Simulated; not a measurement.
# Sb2Te3, a composed functional: a self-consistent calculation at fixed positions

Program: an electronic-structure code (development build), plane waves with its own PAW datasets. The cell matches entry 9007590 of the Crystallography Open Database, at 1.038 times its volume per atom.

## Input

Lengths are in Å, energies in eV and positions fractional. Keys for the starting density, mixing and convergence are left out.

```yaml
crystal:
  lattice:
    - [2.159021, 3.739532, 0.0]
    - [-2.159021, 3.739532, 0.0]
    - [0.0, -2.493021, 10.281346]
  atoms:
    - { symbol: Sb, position: [0.3988, 0.3988, 0.1964] }
    - { symbol: Sb, position: [0.6012, 0.6012, 0.8036] }
    - { symbol: Te, position: [0.7872, 0.7872, 0.3616] }
    - { symbol: Te, position: [0.2128, 0.2128, 0.6384] }
    - { symbol: Te, position: [0.0, 0.0, 0.0] }
kpoints:
  mp_grid: { grid: [5, 5, 2], shift: [0.0, 0.0, 0.0] }
magnetization:
  spin_polarized: false
scf:
  occupations: { method: fermi_dirac }
  lower_state_search: "off"
hamiltonian:
  pseudopotentials: { kind: paw }
  xc:
    exchange: { pbe: { weight: 1.0, kappa: 0.884, mu: 0.2499 } }
    correlation: { pbe: { weight: 1.0, beta: 0.0476 } }
basis:
  ecutwfc: 420
```

## Result

- Free energy: -34096.3497 eV per cell, -6819.2699 eV per atom (its zero depends on the PAW datasets)
- Energy extrapolated to zero smearing: -34096.3423 eV per cell
- Valence electrons: 78
- k-points at the start of the run: 18
- Spin: not polarised

Electrons near each atom are the smooth valence density's integral over a sphere (radii in Å: Sb 1.40, Te 1.40). The spheres may overlap, only waves up to 11 Å⁻¹ are summed, and the values aren't ionic charges.

| Atom | Electrons |
|---|---|
| Sb 1 | 12.90 |
| Sb 2 | 12.90 |
| Te 3 | 14.04 |
| Te 4 | 14.04 |
| Te 5 | 14.09 |

Long-wave Fourier components of the smooth valence density, as its integral over the cell times exp(-iG·r), in electrons:

| h k l | d, Å | Re | Im |
|---|---|---|---|
| 0 0 1 | 10.281 | 4.96 | 0.00 |
| 0 0 2 | 5.141 | -10.1 | 0.00 |
| 1 0 0 | 3.712 | -0.39 | 0.00 |
| 0 1 0 | 3.712 | -0.39 | 0.00 |
| 1 1 -1 | 3.712 | -0.39 | 0.00 |
| 1 0 -1 | 3.634 | -2.58 | 0.00 |
| 1 1 0 | 3.634 | -2.58 | 0.00 |
| 0 1 -1 | 3.634 | -2.58 | 0.00 |
| 0 0 3 | 3.427 | 12.0 | 0.00 |
| 1 0 1 | 3.365 | 6.66 | 0.00 |
| 1 1 -2 | 3.365 | 6.65 | 0.00 |
| 0 1 1 | 3.365 | 6.66 | 0.00 |
| 1 0 -2 | 3.198 | 46.6 | 0.00 |
| 1 1 1 | 3.198 | 46.6 | 0.00 |

This state isn't known to be the ground state.
